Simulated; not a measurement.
# Ho2Si4Co2, a composed functional: a self-consistent calculation at fixed positions

Program: an electronic-structure code (development build), plane waves with its own PAW datasets. The cell is disordered. It was generated, and needn't be a real material.

## Input

Lengths are in Å, energies in eV and positions fractional. Keys for the starting density, mixing and convergence are left out.

```yaml
crystal:
  lattice:
    - [5.169974, -0.162224, -1.298965]
    - [-0.281553, 5.187726, -1.265012]
    - [0.457771, -0.4539, 5.176926]
  atoms:
    - { symbol: Ho, position: [0.973892, 0.750442, 0.34864] }
    - { symbol: Ho, position: [0.693152, 0.479158, 0.715173] }
    - { symbol: Si, position: [0.476259, 0.883773, 0.298594] }
    - { symbol: Si, position: [0.401766, 0.442996, 0.217253] }
    - { symbol: Si, position: [0.0438, 0.205897, 0.946403] }
    - { symbol: Si, position: [0.374419, 0.068376, 0.722652] }
    - { symbol: Co, position: [0.225032, 0.689353, 0.860729] }
    - { symbol: Co, position: [0.129648, 0.288191, 0.45841] }
kpoints:
  mp_grid: { grid: [4, 4, 4], shift: [0.0, 0.0, 0.5] }
magnetization:
  spin_polarized: false
scf:
  occupations: { method: fermi_dirac }
  lower_state_search: standard
hamiltonian:
  pseudopotentials: { kind: paw }
  xc: { exchange: r2scan, correlation: pbesol }
basis:
  ecutwfc: 500
```

## Result

- Free energy: -35513.8052 eV per cell, -4439.2256 eV per atom (its zero depends on the PAW datasets)
- Energy extrapolated to zero smearing: -35513.4250 eV per cell
- Valence electrons: 92
- k-points at the start of the run: 32
- Spin: not polarised

Electrons near each atom are the smooth valence density's integral over a sphere (radii in Å: Ho 1.40, Si 1.40, Co 1.39). The spheres may overlap, only waves up to 11 Å⁻¹ are summed, and the values aren't ionic charges.

| Atom | Electrons |
|---|---|
| Ho 1 | 19.10 |
| Ho 2 | 19.04 |
| Si 3 | 3.68 |
| Si 4 | 3.75 |
| Si 5 | 3.56 |
| Si 6 | 3.78 |
| Co 7 | 16.76 |
| Co 8 | 16.89 |

Long-wave Fourier components of the smooth valence density, as its integral over the cell times exp(-iG·r), in electrons:

| h k l | d, Å | Re | Im |
|---|---|---|---|
| 1 0 0 | 5.253 | 20.0 | -11.4 |
| 0 1 0 | 5.044 | -24.0 | 11.8 |
| 0 0 1 | 4.864 | -17.1 | 8.89 |
| 0 1 -1 | 4.281 | -0.99 | 27.4 |
| 1 0 -1 | 3.918 | -9.53 | 12.2 |
| 1 -1 0 | 3.789 | 0.33 | -14.2 |
| 1 1 0 | 3.505 | 3.00 | -0.14 |
| 1 1 -1 | 3.464 | 0.65 | -14.9 |
| 1 0 1 | 3.299 | -16.5 | -18.9 |
| 1 -1 1 | 3.190 | -11.2 | -7.41 |
| 0 1 1 | 3.034 | 4.36 | -4.06 |
| 1 -1 -1 | 2.822 | -19.1 | 12.9 |
| 2 0 0 | 2.627 | -8.14 | -18.4 |
| 0 2 -1 | 2.622 | 2.20 | -28.9 |

This state isn't known to be the ground state.
